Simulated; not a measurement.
# F6CdTi, PBEsol with spin-orbit coupling: a self-consistent calculation at fixed positions

Program: an electronic-structure code (development build), plane waves with its own PAW datasets. The cell is a known structure type with other elements put in, at an estimated volume. It was generated, and needn't be a real material.

## Input

Lengths are in Å, energies in eV and positions fractional. Keys for the starting density, mixing and convergence are left out.

```yaml
crystal:
  lattice:
    - [5.208008, 0.0, 0.0]
    - [-2.604004, 4.510271, 0.0]
    - [0.0, -3.006844, 4.677829]
  atoms:
    - { symbol: F, position: [0.421, 0.23, 0.249] }
    - { symbol: F, position: [0.019, 0.44, 0.249] }
    - { symbol: F, position: [0.809, 0.828, 0.249] }
    - { symbol: F, position: [0.579, 0.77, 0.751] }
    - { symbol: F, position: [0.981, 0.56, 0.751] }
    - { symbol: F, position: [0.191, 0.172, 0.751] }
    - { symbol: Cd, position: [0.5, 0.0, 0.5] }
    - { symbol: Ti, position: [0.0, 0.0, 0.0], spin: 1, spin_axis: [0.0, -0.54072, 0.84121] }
kpoints:
  mp_grid: { grid: [4, 5, 4], shift: [0.0, 0.0, 0.0] }
magnetization:
  noncollinear: true
  spin_orbit: true
scf:
  occupations: { method: cold, width: 0.0101 }
hamiltonian:
  pseudopotentials: { kind: paw_fr }
  xc: pbesol
basis:
  ecutwfc: 420
```

## Result

- Free energy: -15468.6410 eV per cell, -1933.5801 eV per atom (its zero depends on the PAW datasets)
- Energy extrapolated to zero smearing: -15468.6410 eV per cell
- Valence electrons: 74
- k-points at the start of the run: 42
- Spin: spinor wavefunctions, with every site's spin moment under 0.01 μB

Electrons near each atom are the smooth valence density's integral over a sphere (radii in Å: F 0.96, Cd 1.40, Ti 1.40). The spheres may overlap, only waves up to 11 Å⁻¹ are summed, and the values aren't ionic charges.

| Atom | Electrons |
|---|---|
| F 1 | 6.64 |
| F 2 | 6.64 |
| F 3 | 6.64 |
| F 4 | 6.64 |
| F 5 | 6.64 |
| F 6 | 6.64 |
| Cd 7 | 18.36 |
| Ti 8 | 11.28 |

Long-wave Fourier components of the smooth valence density, as its integral over the cell times exp(-iG·r), in electrons:

| h k l | d, Å | Re | Im |
|---|---|---|---|
| 0 0 1 | 4.678 | -7.10 | 0.00 |
| 0 1 -1 | 4.294 | -1.24 | 0.00 |
| 1 0 0 | 4.294 | -1.24 | 0.00 |
| 1 -1 0 | 4.294 | -1.24 | 0.00 |
| 0 1 0 | 3.794 | 19.3 | 0.00 |
| 1 0 -1 | 3.794 | 19.3 | 0.00 |
| 1 -1 1 | 3.794 | 19.3 | 0.00 |
| 1 0 1 | 2.769 | 22.8 | 0.00 |
| 1 -1 -1 | 2.769 | 22.8 | 0.00 |
| 0 1 -2 | 2.769 | 22.8 | 0.00 |
| 1 1 -1 | 2.604 | 5.13 | 0.00 |
| 1 -2 1 | 2.604 | 5.13 | 0.00 |
| 2 -1 0 | 2.604 | 5.13 | 0.00 |
| 0 1 1 | 2.383 | -10.0 | 0.00 |

This state isn't known to be the ground state.
